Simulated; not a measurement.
# Gd3O4S2, PBE: a self-consistent calculation at fixed positions

Program: an electronic-structure code (development build), plane waves with its own PAW datasets. The cell is a crystal's, with a point defect. It was generated, and needn't be a real material.

## Input

Lengths are in Å, energies in eV and positions fractional. Keys for the starting density, mixing and convergence are left out.

```yaml
crystal:
  lattice:
    - [5.762353, 3.320939, 0.004325]
    - [-1.904518, 3.292765, -0.009692]
    - [3.845559, 0.001727, 6.686782]
  atoms:
    - { symbol: Gd, position: [0.522807, 0.09248, 0.321274] }
    - { symbol: Gd, position: [0.466981, 0.865535, 0.727628] }
    - { symbol: Gd, position: [0.974461, 0.375405, 0.743148] }
    - { symbol: O, position: [0.337046, 0.312151, 0.659702] }
    - { symbol: O, position: [0.814488, 0.8197, 0.675824] }
    - { symbol: O, position: [0.174577, 0.235222, 0.373241] }
    - { symbol: O, position: [0.678263, 0.695162, 0.383563] }
    - { symbol: S, position: [0.978994, 0.00942, 0.007361] }
    - { symbol: S, position: [0.503822, 0.479494, 0.987111] }
kpoints:
  mp_grid: { grid: [3, 5, 3], shift: [0.5, 0.5, 0.5] }
magnetization:
  spin_polarized: false
scf:
  occupations: { method: fermi_dirac }
  lower_state_search: "off"
hamiltonian:
  pseudopotentials: { kind: paw }
  xc: pbe
basis:
  ecutwfc: 420
```

## Result

- Free energy: -32058.3658 eV per cell, -3562.0406 eV per atom (its zero depends on the PAW datasets)
- Energy extrapolated to zero smearing: -32057.3615 eV per cell
- Valence electrons: 90
- k-points at the start of the run: 23
- Spin: not polarised

Electrons near each atom are the smooth valence density's integral over a sphere (radii in Å: Gd 1.40, O 0.95, S 1.32). The spheres may overlap, only waves up to 11 Å⁻¹ are summed, and the values aren't ionic charges.

| Atom | Electrons |
|---|---|
| Gd 1 | 15.97 |
| Gd 2 | 16.02 |
| Gd 3 | 15.90 |
| O 4 | 5.71 |
| O 5 | 5.55 |
| O 6 | 5.40 |
| O 7 | 5.56 |
| S 8 | 5.20 |
| S 9 | 5.20 |

Long-wave Fourier components of the smooth valence density, as its integral over the cell times exp(-iG·r), in electrons:

| h k l | d, Å | Re | Im |
|---|---|---|---|
| 0 0 1 | 6.680 | -13.3 | 19.1 |
| 1 0 1 | 5.957 | 10.3 | 12.5 |
| 1 0 0 | 5.951 | -15.4 | 2.66 |
| 1 0 2 | 3.703 | 4.51 | -7.47 |
| 1 0 -1 | 3.698 | 5.50 | -9.88 |
| 0 1 -1 | 3.663 | 2.80 | 10.8 |
| 0 1 0 | 3.654 | 8.57 | -7.08 |
| 0 0 2 | 3.340 | -27.8 | 6.55 |
| 2 0 1 | 3.325 | -16.8 | 13.4 |
| 1 -1 1 | 3.304 | -14.7 | -7.19 |
| 1 1 0 | 3.300 | -28.1 | -9.41 |
| 2 0 2 | 2.978 | -0.61 | -5.21 |
| 2 0 0 | 2.975 | 24.1 | 5.19 |
| 1 -1 2 | 2.968 | 26.4 | -12.0 |

This state isn't known to be the ground state.
